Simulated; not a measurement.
# O6W2, revPBE0: a self-consistent calculation at fixed positions

Program: an electronic-structure code (development build), plane waves with its own PAW datasets. The cell matches entry 1521534 of the Crystallography Open Database, at 1.000 times its volume per atom.

## Input

Lengths are in Å, energies in eV and positions fractional. Keys for the starting density, mixing and convergence are left out.

```yaml
crystal:
  lattice:
    - [5.558, 0.0, 0.0]
    - [0.0, 5.558, 0.0]
    - [0.0, 0.0, 3.745]
  atoms:
    - { symbol: O, position: [0.25, 0.25, 0.478] }
    - { symbol: O, position: [0.75, 0.75, 0.522] }
    - { symbol: W, position: [0.25, 0.25, 0.9271] }
    - { symbol: W, position: [0.75, 0.75, 0.0729] }
    - { symbol: O, position: [0.0, 0.0, 0.0] }
    - { symbol: O, position: [0.5, 0.0, 0.0] }
    - { symbol: O, position: [0.5, 0.5, 0.0] }
    - { symbol: O, position: [0.0, 0.5, 0.0] }
kpoints:
  mp_grid: { grid: [2, 2, 3], shift: [0, 0, 0] }
magnetization:
  spin_polarized: false
scf:
  occupations: { method: fermi_dirac }
hamiltonian:
  pseudopotentials: { kind: paw }
  xc: revpbe0
basis:
  ecutwfc: 420
```

## Result

The hybrid ran on the mesh above. Its free energy and density were then corrected to a 3×3×5 mesh, by adding the change that a revPBE run showed between the two meshes.

- Free energy: -24190.1982 eV per cell, -3023.7748 eV per atom (its zero depends on the PAW datasets)
- Valence electrons: 64
- k-points at the start of the run: 6
- Spin: not polarised

Electrons near each atom are the smooth valence density's integral over a sphere (radii in Å: O 0.95, W 1.40). The spheres may overlap, only waves up to 11 Å⁻¹ are summed, and the values aren't ionic charges.

| Atom | Electrons |
|---|---|
| O 1 | 5.96 |
| O 2 | 5.96 |
| W 3 | 13.33 |
| W 4 | 13.33 |
| O 5 | 5.75 |
| O 6 | 5.75 |
| O 7 | 5.75 |
| O 8 | 5.75 |

Long-wave Fourier components of the smooth valence density, as its integral over the cell times exp(-iG·r), in electrons:

| h k l | d, Å | Re | Im |
|---|---|---|---|
| 1 1 0 | 3.930 | -27.9 | 0.00 |
| 1 -1 0 | 3.930 | 27.9 | 0.00 |
| 0 0 1 | 3.745 | 25.6 | 0.00 |
| 0 1 1 | 3.106 | 5.25 | 0.00 |
| 0 1 -1 | 3.106 | -5.25 | 0.00 |
| 1 0 1 | 3.106 | 5.25 | 0.00 |
| 1 0 -1 | 3.106 | -5.25 | 0.00 |
| 0 2 0 | 2.779 | -4.24 | 0.00 |
| 2 0 0 | 2.779 | -4.24 | 0.00 |
| 1 1 1 | 2.711 | -2.82 | 0.00 |
| 1 1 -1 | 2.711 | -2.82 | 0.00 |
| 1 -1 1 | 2.711 | 2.82 | 0.00 |
| 1 -1 -1 | 2.711 | 2.82 | 0.00 |
| 0 2 1 | 2.232 | 12.3 | 0.00 |

This state isn't known to be the ground state.
